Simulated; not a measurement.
# Zn2RhAs2F8, a composed functional: a self-consistent calculation at fixed positions

Program: an electronic-structure code (development build), plane waves with its own PAW datasets. The cell is a known structure type with other elements put in, at an estimated volume. It was generated, and needn't be a real material.

## Input

Lengths are in Å, energies in eV and positions fractional. Keys for the starting density, mixing and convergence are left out.

```yaml
crystal:
  lattice:
    - [5.31773255, 0.0, 0.0]
    - [0.491927, 7.03482819, 0.0]
    - [-2.1189654, -1.84100139, 4.77288956]
  atoms:
    - { symbol: Zn, position: [0.2332, 0.1855, 0.742] }
    - { symbol: Zn, position: [0.7668, 0.8145, 0.258] }
    - { symbol: Rh, position: [0.5, 0.5, 0.5] }
    - { symbol: As, position: [0.8607, 0.2785, 0.136] }
    - { symbol: As, position: [0.1393, 0.7215, 0.864] }
    - { symbol: F, position: [0.18, 0.342, 0.123] }
    - { symbol: F, position: [0.82, 0.658, 0.877] }
    - { symbol: F, position: [0.892, 0.116, 0.339] }
    - { symbol: F, position: [0.108, 0.884, 0.661] }
    - { symbol: F, position: [0.65, 0.163, 0.755] }
    - { symbol: F, position: [0.35, 0.837, 0.245] }
    - { symbol: F, position: [0.748, 0.527, 0.283] }
    - { symbol: F, position: [0.252, 0.473, 0.717] }
kpoints:
  mp_grid: { grid: [4, 3, 4], shift: [0.0, 0.5, 0.5] }
magnetization:
  spin_polarized: false
scf:
  occupations: { method: cold, width: 0.0273 }
  lower_state_search: "off"
hamiltonian:
  pseudopotentials: { kind: paw }
  xc: { exchange: r2scan, correlation: pbe }
basis:
  ecutwfc: 500
```

## Result

- Free energy: -29258.5525 eV per cell, -2250.6579 eV per atom (its zero depends on the PAW datasets)
- Energy extrapolated to zero smearing: -29258.5522 eV per cell
- Valence electrons: 127
- k-points at the start of the run: 24
- Spin: not polarised

Electrons near each atom are the smooth valence density's integral over a sphere (radii in Å: Zn 1.40, Rh 1.40, As 1.40, F 0.96). The spheres may overlap, only waves up to 11 Å⁻¹ are summed, and the values aren't ionic charges.

| Atom | Electrons |
|---|---|
| Zn 1 | 11.12 |
| Zn 2 | 11.12 |
| Rh 3 | 16.21 |
| As 4 | 15.11 |
| As 5 | 15.11 |
| F 6 | 6.83 |
| F 7 | 6.83 |
| F 8 | 6.81 |
| F 9 | 6.81 |
| F 10 | 6.76 |
| F 11 | 6.76 |
| F 12 | 6.83 |
| F 13 | 6.83 |

Long-wave Fourier components of the smooth valence density, as its integral over the cell times exp(-iG·r), in electrons:

| h k l | d, Å | Re | Im |
|---|---|---|---|
| 0 1 0 | 6.564 | -14.9 | 0.00 |
| 1 0 0 | 4.898 | 11.2 | 0.00 |
| 0 0 1 | 4.773 | 1.08 | 0.00 |
| 0 1 -1 | 4.760 | 4.85 | 0.00 |
| 1 0 -1 | 4.355 | -12.2 | 0.00 |
| 1 1 -1 | 4.159 | 9.22 | 0.00 |
| 1 -1 0 | 4.081 | 9.56 | 0.00 |
| 1 1 0 | 3.786 | 13.7 | 0.00 |
| 0 1 1 | 3.332 | 1.65 | 0.00 |
| 0 2 -1 | 3.319 | -52.5 | 0.00 |
| 0 2 0 | 3.282 | -18.2 | 0.00 |
| 1 -1 -1 | 3.261 | -40.6 | 0.00 |
| 1 2 -1 | 3.024 | 10.9 | 0.00 |
| 1 -1 1 | 2.964 | -2.03 | 0.00 |

This state isn't known to be the ground state.
